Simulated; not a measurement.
# Nb2P2S2, PBE: a self-consistent calculation at fixed positions

Program: an electronic-structure code (development build), plane waves with its own PAW datasets. The cell is a slab in vacuum. It was generated, and needn't be a real material.

## Input

Lengths are in Å, energies in eV and positions fractional. Keys for the starting density, mixing and convergence are left out.

```yaml
crystal:
  lattice:
    - [4.824095, 0.0, 0.0]
    - [-2.445145, -6.440463, 0.0]
    - [0.0, 0.0, 20.63842689]
  atoms:
    - { symbol: Nb, position: [0.630318, 0.353964, 0.55926039] }
    - { symbol: Nb, position: [0.354595, 0.746582, 0.44073961] }
    - { symbol: P, position: [0.301296, 0.11822, 0.50604574] }
    - { symbol: P, position: [0.803113, 0.084253, 0.4954288] }
    - { symbol: S, position: [0.221968, 0.545892, 0.55136908] }
    - { symbol: S, position: [0.790742, 0.609303, 0.46421122] }
kpoints:
  mp_grid: { grid: [4, 3, 1], shift: [0.0, 0.5, 0.0] }
magnetization:
  spin_polarized: false
scf:
  occupations: { method: fermi_dirac }
hamiltonian:
  pseudopotentials: { kind: paw }
  xc: pbe
basis:
  ecutwfc: 420
efield:
  axis: 3
  dipole_correction: true
```

## Result

- Free energy: -12417.2074 eV per cell, -2069.5346 eV per atom (its zero depends on the PAW datasets)
- Energy extrapolated to zero smearing: -12417.0860 eV per cell
- Valence electrons: 48
- k-points at the start of the run: 7
- Spin: not polarised

Electrons near each atom are the smooth valence density's integral over a sphere (radii in Å: Nb 1.40, P 1.39, S 1.32). The spheres may overlap, only waves up to 11 Å⁻¹ are summed, and the values aren't ionic charges.

| Atom | Electrons |
|---|---|
| Nb 1 | 11.45 |
| Nb 2 | 11.02 |
| P 3 | 4.83 |
| P 4 | 4.36 |
| S 5 | 5.22 |
| S 6 | 5.29 |

Long-wave Fourier components of the smooth valence density, as its integral over the cell times exp(-iG·r), in electrons:

| h k l | d, Å | Re | Im |
|---|---|---|---|
| 0 0 1 | 20.638 | -45.0 | 0.61 |
| 0 0 2 | 10.319 | 36.7 | -1.05 |
| 0 0 3 | 6.880 | -25.3 | 1.21 |
| 0 1 0 | 6.441 | -9.17 | 2.13 |
| 0 1 1 | 6.148 | 15.4 | -4.67 |
| 0 1 -1 | 6.148 | 1.15 | 1.06 |
| 0 1 2 | 5.464 | -18.6 | 6.03 |
| 0 1 -2 | 5.464 | 7.04 | -4.19 |
| 0 0 4 | 5.160 | 13.1 | -1.06 |
| 0 1 3 | 4.702 | 18.5 | -6.04 |
| 0 1 -3 | 4.702 | -13.8 | 6.55 |
| 1 -1 0 | 4.525 | -8.22 | -3.20 |
| 1 0 0 | 4.510 | -10.2 | -0.61 |
| 1 -1 1 | 4.420 | 10.9 | 4.14 |

This state isn't known to be the ground state.
